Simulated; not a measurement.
# TiTe2, a composed functional: a self-consistent calculation at fixed positions

Program: an electronic-structure code (development build), plane waves with its own PAW datasets. The cell matches entry 1539677 of the Crystallography Open Database, at 1.043 times its volume per atom.

## Input

Lengths are in Å, energies in eV and positions fractional. Keys for the starting density, mixing and convergence are left out.

```yaml
crystal:
  lattice:
    - [3.81792886, 0.0, 0.0]
    - [-1.90896443, 3.3064278, 0.0]
    - [0.0, 0.0, 6.61774336]
  atoms:
    - { symbol: Ti, position: [0.0, 0.0, 0.0], spin: 1.0 }
    - { symbol: Te, position: [0.3333, 0.6667, 0.25], spin: 0.0 }
    - { symbol: Te, position: [0.6667, 0.3333, 0.75], spin: 0.0 }
kpoints:
  mp_grid: { grid: [5, 5, 3], shift: [0, 0, 0] }
magnetization:
  spin_polarized: true
scf:
  occupations: { method: fermi_dirac }
hamiltonian:
  pseudopotentials: { kind: paw }
  xc: { preset: r2scan0, exx: 0.393 }
basis:
  ecutwfc: 500
```

## Result

- Free energy: -16494.4314 eV per cell, -5498.1438 eV per atom (its zero depends on the PAW datasets)
- Energy extrapolated to zero smearing: -16494.4296 eV per cell
- Valence electrons: 44
- k-points at the start of the run: 24
- Spin: collinear
- Total spin moment of the cell: about 0.2 μB

Electrons near each atom are the smooth valence density's integral over a sphere (radii in Å: Ti 1.40, Te 1.40). The spheres may overlap, only waves up to 11 Å⁻¹ are summed, and the values aren't ionic charges. The spin moments are the program's own, from other spheres that don't overlap.

| Atom | Electrons | Spin moment, μB |
|---|---|---|
| Ti 1 | 10.71 | 0.29 |
| Te 2 | 14.20 | -0.06 |
| Te 3 | 14.20 | -0.06 |

Long-wave Fourier components of the smooth valence density, as its integral over the cell times exp(-iG·r), in electrons:

| h k l | d, Å | Re | Im |
|---|---|---|---|
| 0 0 1 | 6.618 | 10.5 | 0.00 |
| 0 0 2 | 3.309 | -12.7 | 0.00 |
| 0 1 0 | 3.306 | -2.49 | 0.00 |
| 1 0 0 | 3.306 | -2.49 | 0.00 |
| 1 -1 0 | 3.306 | -2.52 | 0.00 |
| 0 1 1 | 2.958 | 23.1 | 0.00 |
| 0 1 -1 | 2.958 | -9.05 | 0.00 |
| 1 0 1 | 2.958 | -9.05 | 0.00 |
| 1 0 -1 | 2.958 | 23.1 | 0.00 |
| 1 -1 1 | 2.958 | 23.1 | 0.00 |
| 1 -1 -1 | 2.958 | -9.09 | 0.00 |
| 0 1 2 | 2.339 | 12.9 | 0.00 |
| 0 1 -2 | 2.339 | 12.9 | 0.00 |
| 1 0 2 | 2.339 | 12.9 | 0.00 |

This state isn't known to be the ground state.
